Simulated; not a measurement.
# Ga8Ca4Al8, PBEsol: a self-consistent calculation at fixed positions

Program: an electronic-structure code (development build), plane waves with its own PAW datasets. The cell is disordered. It was generated, and needn't be a real material.

## Input

Lengths are in Å, energies in eV and positions fractional. Keys for the starting density, mixing and convergence are left out.

```yaml
crystal:
  lattice:
    - [7.821581, -0.475577, 0.818938]
    - [0.414847, 7.173059, 0.049936]
    - [0.024688, 0.927092, 7.202074]
  atoms:
    - { symbol: Ga, position: [0.188819, 0.185667, 0.219136] }
    - { symbol: Ga, position: [0.431731, 0.121297, 0.604925] }
    - { symbol: Ga, position: [0.876605, 0.082433, 0.328342] }
    - { symbol: Ga, position: [0.843613, 0.506252, 0.905781] }
    - { symbol: Ga, position: [0.307682, 0.507347, 0.06677] }
    - { symbol: Ga, position: [0.194349, 0.701042, 0.320515] }
    - { symbol: Ga, position: [0.478212, 0.217637, 0.977567] }
    - { symbol: Ga, position: [0.923613, 0.80124, 0.154691] }
    - { symbol: Ca, position: [0.441992, 0.721336, 0.649392] }
    - { symbol: Ca, position: [0.184915, 0.373476, 0.753184] }
    - { symbol: Ca, position: [0.219065, 0.940327, 0.932202] }
    - { symbol: Ca, position: [0.586008, 0.764441, 0.045674] }
    - { symbol: Al, position: [0.418384, 0.968671, 0.313521] }
    - { symbol: Al, position: [0.98731, 0.455474, 0.2148] }
    - { symbol: Al, position: [0.414168, 0.437575, 0.393337] }
    - { symbol: Al, position: [0.7691, 0.663167, 0.459417] }
    - { symbol: Al, position: [0.869637, 0.955572, 0.82544] }
    - { symbol: Al, position: [0.025656, 0.72797, 0.63388] }
    - { symbol: Al, position: [0.616221, 0.383342, 0.663915] }
    - { symbol: Al, position: [0.900128, 0.255173, 0.600981] }
kpoints:
  mp_grid: { grid: [3, 3, 3], shift: [0.5, 0.0, 0.0] }
magnetization:
  spin_polarized: false
scf:
  occupations: { method: fermi_dirac }
  lower_state_search: "off"
hamiltonian:
  pseudopotentials: { kind: paw }
  xc: pbesol
basis:
  ecutwfc: 420
```

## Result

- Free energy: -41312.8627 eV per cell, -2065.6431 eV per atom (its zero depends on the PAW datasets)
- Energy extrapolated to zero smearing: -41312.6869 eV per cell
- Valence electrons: 168
- k-points at the start of the run: 14
- Spin: not polarised

Electrons near each atom are the smooth valence density's integral over a sphere (radii in Å: Ga 1.40, Ca 1.40, Al 1.40). The spheres may overlap, only waves up to 11 Å⁻¹ are summed, and the values aren't ionic charges.

| Atom | Electrons |
|---|---|
| Ga 1 | 12.23 |
| Ga 2 | 12.18 |
| Ga 3 | 11.97 |
| Ga 4 | 11.96 |
| Ga 5 | 12.31 |
| Ga 6 | 12.28 |
| Ga 7 | 12.02 |
| Ga 8 | 12.35 |
| Ca 9 | 8.70 |
| Ca 10 | 8.67 |
| Ca 11 | 8.65 |
| Ca 12 | 8.59 |
| Al 13 | 2.17 |
| Al 14 | 2.19 |
| Al 15 | 2.12 |
| Al 16 | 2.10 |
| Al 17 | 2.10 |
| Al 18 | 2.15 |
| Al 19 | 2.34 |
| Al 20 | 2.17 |

Long-wave Fourier components of the smooth valence density, as its integral over the cell times exp(-iG·r), in electrons:

| h k l | d, Å | Re | Im |
|---|---|---|---|
| 1 0 0 | 7.839 | -0.55 | -27.6 |
| 0 0 1 | 7.160 | 25.1 | -14.6 |
| 0 1 0 | 7.119 | 0.56 | 1.07 |
| 1 0 1 | 5.571 | -4.78 | -24.5 |
| 0 1 1 | 5.429 | -2.88 | -8.17 |
| 1 -1 0 | 5.312 | 7.27 | -6.23 |
| 1 1 0 | 5.229 | -10.0 | 12.4 |
| 1 0 -1 | 5.042 | 4.33 | 22.4 |
| 0 1 -1 | 4.737 | -23.4 | 14.7 |
| 1 1 1 | 4.603 | 4.71 | -14.0 |
| 1 -1 -1 | 4.336 | 0.41 | 2.49 |
| 1 -1 1 | 4.200 | 24.6 | -26.9 |
| 1 1 -1 | 3.924 | -26.0 | 19.2 |
| 2 0 0 | 3.920 | -4.33 | 26.1 |

This state isn't known to be the ground state.
